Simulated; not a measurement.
# TlCs2P6Bi, r2SCAN: a self-consistent calculation at fixed positions

Program: an electronic-structure code (development build), plane waves with its own PAW datasets. The cell is a slab in vacuum. It was generated, and needn't be a real material.

## Input

Lengths are in Å, energies in eV and positions fractional. Keys for the starting density, mixing and convergence are left out.

```yaml
crystal:
  lattice:
    - [7.316884, 0.0, 0.0]
    - [-3.651802, -6.349072, 0.0]
    - [0.0, 0.0, 21.60072496]
  atoms:
    - { symbol: Tl, position: [0.379405, 0.614254, 0.46718933] }
    - { symbol: Cs, position: [0.710587, 0.313505, 0.40091998] }
    - { symbol: Cs, position: [0.041451, 0.957045, 0.53922546] }
    - { symbol: P, position: [0.167446, 0.267574, 0.39350531] }
    - { symbol: P, position: [0.020431, 0.467841, 0.53702384] }
    - { symbol: P, position: [0.560584, 0.980944, 0.53936841] }
    - { symbol: P, position: [0.744291, 0.825032, 0.40073068] }
    - { symbol: P, position: [0.196964, 0.811531, 0.40148315] }
    - { symbol: P, position: [0.53035, 0.439356, 0.53463607] }
    - { symbol: Bi, position: [0.664092, 0.291892, 0.60649469] }
kpoints:
  mp_grid: { grid: [3, 3, 1], shift: [0.0, 0.5, 0.0] }
magnetization:
  spin_polarized: false
scf:
  occupations: { method: methfessel_paxton, width: 0.1224 }
  lower_state_search: "off"
hamiltonian:
  pseudopotentials: { kind: paw }
  xc: r2scan
efield:
  axis: 3
  dipole_correction: true
basis:
  ecutwfc: 500
```

## Result

- Free energy: -39786.5333 eV per cell, -3978.6533 eV per atom (its zero depends on the PAW datasets)
- Energy extrapolated to zero smearing: -39786.5339 eV per cell
- Valence electrons: 76
- k-points at the start of the run: 5
- Spin: not polarised

Electrons near each atom are the smooth valence density's integral over a sphere (radii in Å: Tl 1.40, Cs 1.40, P 1.39, Bi 1.40). The spheres may overlap, only waves up to 11 Å⁻¹ are summed, and the values aren't ionic charges.

| Atom | Electrons |
|---|---|
| Tl 1 | 11.36 |
| Cs 2 | 6.70 |
| Cs 3 | 6.70 |
| P 4 | 3.90 |
| P 5 | 4.08 |
| P 6 | 4.20 |
| P 7 | 3.91 |
| P 8 | 3.87 |
| P 9 | 4.43 |
| Bi 10 | 12.98 |

Long-wave Fourier components of the smooth valence density, as its integral over the cell times exp(-iG·r), in electrons:

| h k l | d, Å | Re | Im |
|---|---|---|---|
| 0 0 1 | 21.601 | -65.9 | -1.85 |
| 0 0 2 | 10.800 | 40.8 | 2.06 |
| 0 0 3 | 7.200 | -12.5 | -0.36 |
| 0 1 0 | 6.349 | -8.48 | -7.87 |
| 1 0 0 | 6.343 | -10.1 | 6.53 |
| 1 -1 0 | 6.337 | -7.50 | -2.84 |
| 0 1 1 | 6.091 | 14.7 | 5.00 |
| 0 1 -1 | 6.091 | 0.60 | 4.42 |
| 1 0 1 | 6.086 | 2.48 | -6.44 |
| 1 0 -1 | 6.086 | 15.3 | -1.16 |
| 1 -1 1 | 6.081 | 12.4 | -3.72 |
| 1 -1 -1 | 6.081 | -1.57 | 5.13 |
| 0 1 2 | 5.473 | -16.8 | 1.62 |
| 0 1 -2 | 5.473 | 5.63 | 4.23 |

This state isn't known to be the ground state.
